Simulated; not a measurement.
# Ir2Eu4Ga6, PBE: a self-consistent calculation at fixed positions

Program: an electronic-structure code (development build), plane waves with its own PAW datasets. The cell matches entry 8102952 of the Crystallography Open Database, at 1.016 times its volume per atom.

## Input

Lengths are in Å, energies in eV and positions fractional. Keys for the starting density, mixing and convergence are left out.

```yaml
crystal:
  lattice:
    - [5.708894, 0.0, 0.0]
    - [-2.854447, 4.944052, 0.0]
    - [0.0, 0.0, 8.737619]
  atoms:
    - { symbol: Ir, position: [0.0, 0.0, 0.0] }
    - { symbol: Ir, position: [0.0, 0.0, 0.5] }
    - { symbol: Eu, position: [0.66667, 0.33333, 0.55235] }
    - { symbol: Eu, position: [0.33334, 0.66667, 0.05235] }
    - { symbol: Eu, position: [0.66667, 0.33333, 0.94765] }
    - { symbol: Eu, position: [0.33333, 0.66666, 0.44765] }
    - { symbol: Ga, position: [0.3178, 0.1589, 0.25] }
    - { symbol: Ga, position: [0.1589, 0.3178, 0.75] }
    - { symbol: Ga, position: [0.8411, 0.1589, 0.25] }
    - { symbol: Ga, position: [0.6822, 0.8411, 0.75] }
    - { symbol: Ga, position: [0.8411, 0.6822, 0.25] }
    - { symbol: Ga, position: [0.1589, 0.8411, 0.75] }
kpoints:
  mp_grid: { grid: [4, 4, 2], shift: [0.0, 0.0, 0.5] }
magnetization:
  spin_polarized: false
scf:
  occupations: { method: fermi_dirac }
  lower_state_search: "off"
hamiltonian:
  pseudopotentials: { kind: paw }
  xc: pbe
basis:
  ecutwfc: 420
```

## Result

- Free energy: -81616.7997 eV per cell, -6801.4000 eV per atom (its zero depends on the PAW datasets)
- Energy extrapolated to zero smearing: -81615.1865 eV per cell
- Valence electrons: 180
- k-points at the start of the run: 4
- Spin: not polarised

Electrons near each atom are the smooth valence density's integral over a sphere (radii in Å: Ir 1.40, Eu 1.40, Ga 1.40). The spheres may overlap, only waves up to 11 Å⁻¹ are summed, and the values aren't ionic charges.

| Atom | Electrons |
|---|---|
| Ir 1 | 15.88 |
| Ir 2 | 15.88 |
| Eu 3 | 14.79 |
| Eu 4 | 14.79 |
| Eu 5 | 14.79 |
| Eu 6 | 14.79 |
| Ga 7 | 12.08 |
| Ga 8 | 12.08 |
| Ga 9 | 12.08 |
| Ga 10 | 12.08 |
| Ga 11 | 12.08 |
| Ga 12 | 12.08 |

Long-wave Fourier components of the smooth valence density, as its integral over the cell times exp(-iG·r), in electrons:

| h k l | d, Å | Re | Im |
|---|---|---|---|
| 1 0 0 | 4.944 | 16.1 | 0.00 |
| 1 -1 0 | 4.944 | 16.1 | 0.00 |
| 0 1 0 | 4.944 | 16.1 | 0.00 |
| 0 0 2 | 4.369 | 1.65 | 0.00 |
| 0 1 1 | 4.303 | -2.60 | 0.00 |
| 0 1 -1 | 4.303 | 2.60 | 0.00 |
| 1 0 1 | 4.303 | 2.60 | 0.00 |
| 1 0 -1 | 4.303 | -2.60 | 0.00 |
| 1 -1 1 | 4.303 | -2.60 | 0.00 |
| 1 -1 -1 | 4.303 | 2.60 | 0.00 |
| 0 1 2 | 3.274 | -7.44 | 0.00 |
| 0 1 -2 | 3.274 | -7.44 | 0.00 |
| 1 0 2 | 3.274 | -7.44 | 0.00 |
| 1 0 -2 | 3.274 | -7.44 | 0.00 |

This state isn't known to be the ground state.
